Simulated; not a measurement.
# CClO, B3LYP: a self-consistent calculation at fixed positions

Program: an electronic-structure code (development build), plane waves with its own PAW datasets. The system is an isolated atom, molecule or cluster in a periodic box.

## Input

Lengths are in Å, energies in eV and positions fractional. Keys for the starting density, mixing and convergence are left out.

```yaml
crystal:
  lattice:
    - [8.678855, 0.0, 0.0]
    - [0.0, 9.765291, 0.0]
    - [0.0, 0.0, 8.771971]
  atoms:
    - { symbol: C, position: [0.442718131, 0.507648663, 0.441719419], spin: 2.0 }
    - { symbol: Cl, position: [0.55882703, 0.606752977, 0.558280581] }
    - { symbol: O, position: [0.44117297, 0.393247023, 0.502900826] }
kpoints:
  mp_grid: { grid: [1, 1, 1], shift: [0, 0, 0] }
magnetization:
  spin_polarized: true
scf:
  occupations: { method: fermi_dirac }
hamiltonian:
  pseudopotentials: { kind: paw }
  xc: b3lyp
basis:
  ecutwfc: 420
total_charge: 1
```

## Result

- Free energy: -1894.7767 eV per cell, -631.5922 eV per atom (its zero depends on the PAW datasets)
- Energy extrapolated to zero smearing: -1894.7767 eV per cell
- Valence electrons: 16
- k-points at the start of the run: 1
- Spin: collinear
- Total spin moment of the cell: about 0.0 μB

Electrons near each atom are the smooth valence density's integral over a sphere (radii in Å: C 1.06, Cl 1.28, O 0.95). The spheres may overlap, only waves up to 11 Å⁻¹ are summed, and the values aren't ionic charges. The spin moments are the program's own, from other spheres that don't overlap.

| Atom | Electrons | Spin moment, μB |
|---|---|---|
| C 1 | 4.35 | 0.15 |
| Cl 2 | 6.13 | 0.01 |
| O 3 | 5.67 | -0.28 |

Long-wave Fourier components of the smooth valence density, as its integral over the cell times exp(-iG·r), in electrons:

| h k l | d, Å | Re | Im |
|---|---|---|---|
| 0 1 0 | 9.765 | -12.6 | 0.45 |
| 0 0 1 | 8.772 | -14.5 | 1.10 |
| 1 0 0 | 8.679 | -14.0 | -1.01 |
| 0 1 1 | 6.526 | 10.3 | -0.67 |
| 0 1 -1 | 6.526 | 12.5 | 0.54 |
| 1 1 0 | 6.487 | 8.69 | 0.71 |
| 1 -1 0 | 6.487 | 13.5 | 1.29 |
| 1 0 1 | 6.170 | 11.7 | 0.12 |
| 1 0 -1 | 6.170 | 13.7 | 2.02 |
| 1 1 1 | 5.216 | -6.04 | -0.96 |
| 1 1 -1 | 5.216 | -9.58 | -1.18 |
| 1 -1 1 | 5.216 | -12.4 | -0.07 |
| 1 -1 -1 | 5.216 | -12.1 | -1.89 |
| 0 2 0 | 4.883 | 5.20 | -0.19 |

This state isn't known to be the ground state.
